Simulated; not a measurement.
# Hf2Br10, a composed functional: a self-consistent calculation at fixed positions

Program: an electronic-structure code (development build), plane waves with its own PAW datasets. The cell is a known structure type with other elements put in, then strained and with its atoms displaced. It was generated, and needn't be a real material.

## Input

Lengths are in Å, energies in eV and positions fractional. Keys for the starting density, mixing and convergence are left out.

```yaml
crystal:
  lattice:
    - [4.220596, -0.982915, 5.568403]
    - [-3.222181, 9.200663, -0.056643]
    - [-3.082094, -0.974191, 5.632756]
  atoms:
    - { symbol: Hf, position: [0.201202, 0.222985, 0.891821] }
    - { symbol: Hf, position: [0.763724, 0.777739, 0.111312] }
    - { symbol: Br, position: [0.855914, 0.047646, 0.201092] }
    - { symbol: Br, position: [0.238849, 0.950387, 0.779852] }
    - { symbol: Br, position: [0.371369, 0.154145, 0.175252] }
    - { symbol: Br, position: [0.599676, 0.827549, 0.819835] }
    - { symbol: Br, position: [0.017414, 0.268879, 0.686939] }
    - { symbol: Br, position: [0.979351, 0.707396, 0.313134] }
    - { symbol: Br, position: [0.559281, 0.349053, 0.542168] }
    - { symbol: Br, position: [0.419067, 0.660039, 0.462821] }
    - { symbol: Br, position: [0.185032, 0.425076, 0.137895] }
    - { symbol: Br, position: [0.840892, 0.570665, 0.875077] }
kpoints:
  mp_grid: { grid: [3, 2, 3], shift: [0.0, 0.5, 0.0] }
magnetization:
  spin_polarized: false
scf:
  occupations: { method: fermi_dirac, width: 0.1093 }
  lower_state_search: "off"
hamiltonian:
  pseudopotentials: { kind: paw }
  xc: { exchange: r2scan, correlation: pbesol }
basis:
  ecutwfc: 500
```

## Result

- Free energy: -59494.4042 eV per cell, -4957.8670 eV per atom (its zero depends on the PAW datasets)
- Energy extrapolated to zero smearing: -59494.1792 eV per cell
- Valence electrons: 122
- k-points at the start of the run: 9
- Spin: not polarised

Electrons near each atom are the smooth valence density's integral over a sphere (radii in Å: Hf 1.40, Br 1.40). The spheres may overlap, only waves up to 11 Å⁻¹ are summed, and the values aren't ionic charges.

| Atom | Electrons |
|---|---|
| Hf 1 | 24.09 |
| Hf 2 | 23.80 |
| Br 3 | 6.31 |
| Br 4 | 6.07 |
| Br 5 | 5.99 |
| Br 6 | 6.03 |
| Br 7 | 6.24 |
| Br 8 | 6.04 |
| Br 9 | 6.14 |
| Br 10 | 6.18 |
| Br 11 | 6.09 |
| Br 12 | 6.05 |

Long-wave Fourier components of the smooth valence density, as its integral over the cell times exp(-iG·r), in electrons:

| h k l | d, Å | Re | Im |
|---|---|---|---|
| 0 1 0 | 9.045 | 6.09 | 0.28 |
| 1 -1 0 | 6.119 | 48.7 | 5.16 |
| 1 0 0 | 5.937 | 10.5 | -2.03 |
| 0 0 1 | 5.797 | 35.0 | -0.18 |
| 1 0 1 | 5.596 | 36.9 | 0.71 |
| 0 1 1 | 5.326 | 35.6 | -0.17 |
| 1 -1 1 | 5.199 | 33.5 | 0.31 |
| 0 1 -1 | 4.531 | -13.9 | -0.90 |
| 0 2 0 | 4.523 | -42.8 | -1.19 |
| 1 -2 0 | 4.495 | 6.67 | 3.73 |
| 1 1 1 | 4.415 | -14.4 | -3.52 |
| 1 1 0 | 4.285 | -43.7 | -6.54 |
| 0 2 1 | 3.917 | -22.0 | -1.26 |
| 1 -2 1 | 3.877 | -22.6 | -4.22 |

This state isn't known to be the ground state.
